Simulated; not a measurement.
# Zn4As6Br2, r2SCAN: a self-consistent calculation at fixed positions

Program: an electronic-structure code (development build), plane waves with its own PAW datasets. The cell is a known structure type with other elements put in, then strained and with its atoms displaced. It was generated, and needn't be a real material.

## Input

Lengths are in Å, energies in eV and positions fractional. Keys for the starting density, mixing and convergence are left out.

```yaml
crystal:
  lattice:
    - [3.973683, 4.499483, 0.002663]
    - [3.996762, -4.51981, -0.018008]
    - [1.519925, -0.021048, -7.555281]
  atoms:
    - { symbol: Zn, position: [0.146497, 0.870249, 0.994842] }
    - { symbol: Zn, position: [0.864989, 0.172879, 0.518088] }
    - { symbol: Zn, position: [0.658067, 0.384186, 0.918099] }
    - { symbol: Zn, position: [0.38025, 0.633609, 0.418101] }
    - { symbol: As, position: [0.182814, 0.056044, 0.658643] }
    - { symbol: As, position: [0.070034, 0.140454, 0.183201] }
    - { symbol: As, position: [0.059058, 0.430607, 0.939939] }
    - { symbol: As, position: [0.444898, 0.014959, 0.473081] }
    - { symbol: As, position: [0.414606, 0.309654, 0.242481] }
    - { symbol: As, position: [0.309964, 0.42611, 0.750576] }
    - { symbol: Br, position: [0.634446, 0.892773, 0.956925] }
    - { symbol: Br, position: [0.887599, 0.631466, 0.449876] }
kpoints:
  mp_grid: { grid: [3, 3, 3], shift: [0.0, 0.5, 0.5] }
magnetization:
  spin_polarized: false
scf:
  occupations: { method: fermi_dirac, width: 0.1224 }
  lower_state_search: "off"
hamiltonian:
  pseudopotentials: { kind: paw }
  xc: r2scan
basis:
  ecutwfc: 500
```

## Result

- Free energy: -48076.6317 eV per cell, -4006.3860 eV per atom (its zero depends on the PAW datasets)
- Energy extrapolated to zero smearing: -48076.6310 eV per cell
- Valence electrons: 152
- k-points at the start of the run: 14
- Spin: not polarised

Electrons near each atom are the smooth valence density's integral over a sphere (radii in Å: Zn 1.40, As 1.40, Br 1.40). The spheres may overlap, only waves up to 11 Å⁻¹ are summed, and the values aren't ionic charges.

| Atom | Electrons |
|---|---|
| Zn 1 | 11.06 |
| Zn 2 | 11.05 |
| Zn 3 | 11.07 |
| Zn 4 | 11.13 |
| As 5 | 14.55 |
| As 6 | 14.27 |
| As 7 | 14.74 |
| As 8 | 14.61 |
| As 9 | 14.25 |
| As 10 | 14.70 |
| Br 11 | 6.07 |
| Br 12 | 6.06 |

Long-wave Fourier components of the smooth valence density, as its integral over the cell times exp(-iG·r), in electrons:

| h k l | d, Å | Re | Im |
|---|---|---|---|
| 0 0 1 | 7.552 | -1.77 | 3.15 |
| 0 1 0 | 5.916 | 3.12 | -33.2 |
| 1 0 0 | 5.893 | 1.48 | -37.2 |
| 0 1 1 | 5.050 | -19.4 | -10.6 |
| 1 0 1 | 5.018 | 21.1 | 8.31 |
| 1 -1 0 | 4.510 | 11.7 | 0.39 |
| 1 0 -1 | 4.346 | 15.1 | -4.18 |
| 0 1 -1 | 4.344 | -16.0 | 5.19 |
| 1 1 0 | 3.905 | 6.86 | -8.72 |
| 1 -1 -1 | 3.880 | 4.88 | -2.38 |
| 1 -1 1 | 3.864 | 2.79 | -13.3 |
| 1 1 1 | 3.791 | 1.09 | 2.30 |
| 0 0 2 | 3.776 | 18.7 | 10.6 |
| 0 1 2 | 3.431 | -0.56 | -7.80 |

This state isn't known to be the ground state.
